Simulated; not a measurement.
# Cr2O4, PBEsol +U: a self-consistent calculation at fixed positions

Program: an electronic-structure code (development build), plane waves with its own PAW datasets. The cell is a known structure type with other elements put in, at an estimated volume. It was generated, and needn't be a real material.

## Input

Lengths are in Å, energies in eV and positions fractional. Keys for the starting density, mixing and convergence are left out.

```yaml
crystal:
  lattice:
    - [4.45668774, 0.0, 0.0]
    - [0.0, 4.45668774, 0.0]
    - [0.0, 0.0, 2.92961116]
  atoms:
    - { symbol: Cr, position: [0.0, 0.0, 0.0], spin: 2.0 }
    - { symbol: Cr, position: [0.5, 0.5, 0.5], spin: 2.0 }
    - { symbol: O, position: [0.304, 0.304, 0.0] }
    - { symbol: O, position: [0.696, 0.696, 0.0] }
    - { symbol: O, position: [0.804, 0.196, 0.5] }
    - { symbol: O, position: [0.196, 0.804, 0.5] }
kpoints:
  mp_grid: { grid: [4, 4, 6], shift: [0.5, 0.5, 0.0] }
magnetization:
  spin_polarized: true
scf:
  occupations: { method: fermi_dirac }
hamiltonian:
  pseudopotentials: { kind: paw }
  xc: pbesol
  hubbard:
    projectors: all-electron-ortho-atomic
    sites: [{ species: Cr, l: d, u_eff: 3.95 }]
basis:
  ecutwfc: 420
```

## Result

- Free energy: -8936.8235 eV per cell, -1489.4706 eV per atom (its zero depends on the PAW datasets)
- Energy extrapolated to zero smearing: -8936.8023 eV per cell
- Valence electrons: 52
- k-points at the start of the run: 12
- Spin: collinear
- Total spin moment of the cell: about 4.0 μB

Electrons near each atom are the smooth valence density's integral over a sphere (radii in Å: Cr 1.40, O 0.95). The spheres may overlap, only waves up to 11 Å⁻¹ are summed, and the values aren't ionic charges. The spin moments are the program's own, from other spheres that don't overlap.

| Atom | Electrons | Spin moment, μB |
|---|---|---|
| Cr 1 | 14.59 | 2.06 |
| Cr 2 | 14.59 | 2.06 |
| O 3 | 5.71 | -0.26 |
| O 4 | 5.71 | -0.26 |
| O 5 | 5.71 | -0.26 |
| O 6 | 5.71 | -0.26 |

Long-wave Fourier components of the smooth valence density, as its integral over the cell times exp(-iG·r), in electrons:

| h k l | d, Å | Re | Im |
|---|---|---|---|
| 1 1 0 | 3.151 | 20.9 | 0.00 |
| 1 -1 0 | 3.151 | 20.9 | 0.00 |
| 0 1 1 | 2.448 | 10.8 | 0.00 |
| 0 1 -1 | 2.448 | 10.8 | 0.00 |
| 1 0 1 | 2.448 | 10.8 | 0.00 |
| 1 0 -1 | 2.448 | 10.8 | 0.00 |
| 0 2 0 | 2.228 | 3.99 | 0.00 |
| 2 0 0 | 2.228 | 3.99 | 0.00 |
| 1 1 1 | 2.146 | -11.7 | 0.00 |
| 1 1 -1 | 2.146 | -11.7 | 0.00 |
| 1 -1 1 | 2.146 | 11.7 | 0.00 |
| 1 -1 -1 | 2.146 | 11.7 | 0.00 |
| 1 2 0 | 1.993 | 7.11 | 0.00 |
| 1 -2 0 | 1.993 | -7.11 | 0.00 |

This state isn't known to be the ground state.
